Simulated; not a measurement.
# Li2P2H4O12Re2Mn2, PBEsol +U: a self-consistent calculation at fixed positions

Program: an electronic-structure code (development build), plane waves with its own PAW datasets. The cell is a stack of two films. It was generated, and needn't be a real material.

## Input

Lengths are in Å, energies in eV and positions fractional. Keys for the starting density, mixing and convergence are left out.

```yaml
crystal:
  lattice:
    - [4.996803, -0.013583, -0.060108]
    - [-1.410492, -8.375419, -0.10196]
    - [-0.093643, 0.11219, 8.008264]
  atoms:
    - { symbol: Li, position: [0.139707, 0.281009, 0.124686] }
    - { symbol: Li, position: [0.63498, 0.279226, 0.133374] }
    - { symbol: P, position: [0.738174, 0.969051, 0.081972] }
    - { symbol: P, position: [0.046516, 0.588742, 0.172045] }
    - { symbol: H, position: [0.522317, 0.902113, 0.179743] }
    - { symbol: H, position: [0.910092, 0.663371, 0.078754] }
    - { symbol: H, position: [0.266951, 0.655763, 0.070971] }
    - { symbol: H, position: [0.902327, 0.910114, 0.188337] }
    - { symbol: O, position: [0.827839, 0.123149, 0.119156] }
    - { symbol: O, position: [0.987516, 0.437771, 0.14102] }
    - { symbol: O, position: [0.403216, 0.291231, 0.340508] }
    - { symbol: O, position: [0.078441, 0.648285, 0.389937] }
    - { symbol: Re, position: [0.968733, 0.889499, 0.868897], spin: 2.0 }
    - { symbol: Re, position: [0.958849, 0.294833, 0.93107], spin: 2.0 }
    - { symbol: Mn, position: [0.494269, 0.166311, 0.667833], spin: 4.5 }
    - { symbol: Mn, position: [0.494365, 0.586361, 0.727801], spin: 4.5 }
    - { symbol: O, position: [0.208557, 0.78807, 0.711725] }
    - { symbol: O, position: [0.793705, 0.624194, 0.550705] }
    - { symbol: O, position: [0.781923, 0.958409, 0.67168] }
    - { symbol: O, position: [0.18366, 0.1236, 0.834948] }
    - { symbol: O, position: [0.252754, 0.404275, 0.596117] }
    - { symbol: O, position: [0.701003, 0.729971, 0.893615] }
    - { symbol: O, position: [0.724065, 0.353199, 0.79407] }
    - { symbol: O, position: [0.234624, 0.477328, 0.90649] }
kpoints:
  mp_grid: { grid: [4, 2, 3], shift: [0.0, 0.5, 0.0] }
magnetization:
  spin_polarized: true
scf:
  occupations: { method: fermi_dirac }
hamiltonian:
  pseudopotentials: { kind: paw }
  xc: pbesol
  hubbard:
    projectors: all-electron-ortho-atomic
    sites: [{ species: Mn, l: d, u: 5.42, j: 0.97 }]
basis:
  ecutwfc: 420
```

## Result

- Free energy: -37857.5014 eV per cell, -1577.3959 eV per atom (its zero depends on the PAW datasets)
- Energy extrapolated to zero smearing: -37857.3041 eV per cell
- Valence electrons: 152
- k-points at the start of the run: 12
- Spin: collinear
- Total spin moment of the cell: about 6.9 μB

Electrons near each atom are the smooth valence density's integral over a sphere (radii in Å: Li 1.40, P 1.39, H 0.66, O 0.95, Re 1.40, Mn 1.40). The spheres may overlap, only waves up to 11 Å⁻¹ are summed, and the values aren't ionic charges. The spin moments are the program's own, from other spheres that don't overlap.

| Atom | Electrons | Spin moment, μB |
|---|---|---|
| Li 1 | 5.89 | 0.00 |
| Li 2 | 3.87 | 0.00 |
| P 3 | 7.92 | 0.00 |
| P 4 | 8.28 | 0.00 |
| H 5 | 0.74 | 0.01 |
| H 6 | 0.92 | 0.00 |
| H 7 | 0.74 | -0.02 |
| H 8 | 0.82 | 0.02 |
| O 9 | 6.20 | 0.00 |
| O 10 | 6.31 | -0.01 |
| O 11 | 5.33 | -0.61 |
| O 12 | 5.42 | -0.33 |
| Re 13 | 14.32 | 0.35 |
| Re 14 | 14.68 | -0.08 |
| Mn 15 | 13.77 | 4.09 |
| Mn 16 | 14.27 | 3.70 |
| O 17 | 5.43 | 0.00 |
| O 18 | 5.24 | -1.07 |
| O 19 | 5.47 | 0.12 |
| O 20 | 5.62 | 0.01 |
| O 21 | 5.30 | -0.84 |
| O 22 | 5.79 | 0.00 |
| O 23 | 5.76 | -0.03 |
| O 24 | 5.62 | -0.09 |

Long-wave Fourier components of the smooth valence density, as its integral over the cell times exp(-iG·r), in electrons:

| h k l | d, Å | Re | Im |
|---|---|---|---|
| 0 1 0 | 8.377 | -12.2 | -11.8 |
| 0 0 1 | 8.004 | 23.8 | 45.4 |
| 0 1 -1 | 5.870 | 11.2 | -12.5 |
| 0 1 1 | 5.707 | 1.16 | -3.79 |
| 1 0 0 | 4.928 | 12.9 | 6.20 |
| 1 -1 0 | 4.589 | 8.72 | 6.39 |
| 1 0 -1 | 4.250 | 28.0 | 24.9 |
| 0 2 0 | 4.188 | -9.56 | -3.69 |
| 1 0 1 | 4.145 | 26.5 | -4.52 |
| 0 0 2 | 4.002 | -18.7 | -4.13 |
| 1 -1 -1 | 4.000 | -3.46 | 1.46 |
| 1 1 0 | 3.973 | -0.35 | 19.4 |
| 1 -1 1 | 3.963 | 2.32 | 40.9 |
| 0 2 -1 | 3.755 | -3.80 | 17.0 |

This state isn't known to be the ground state.
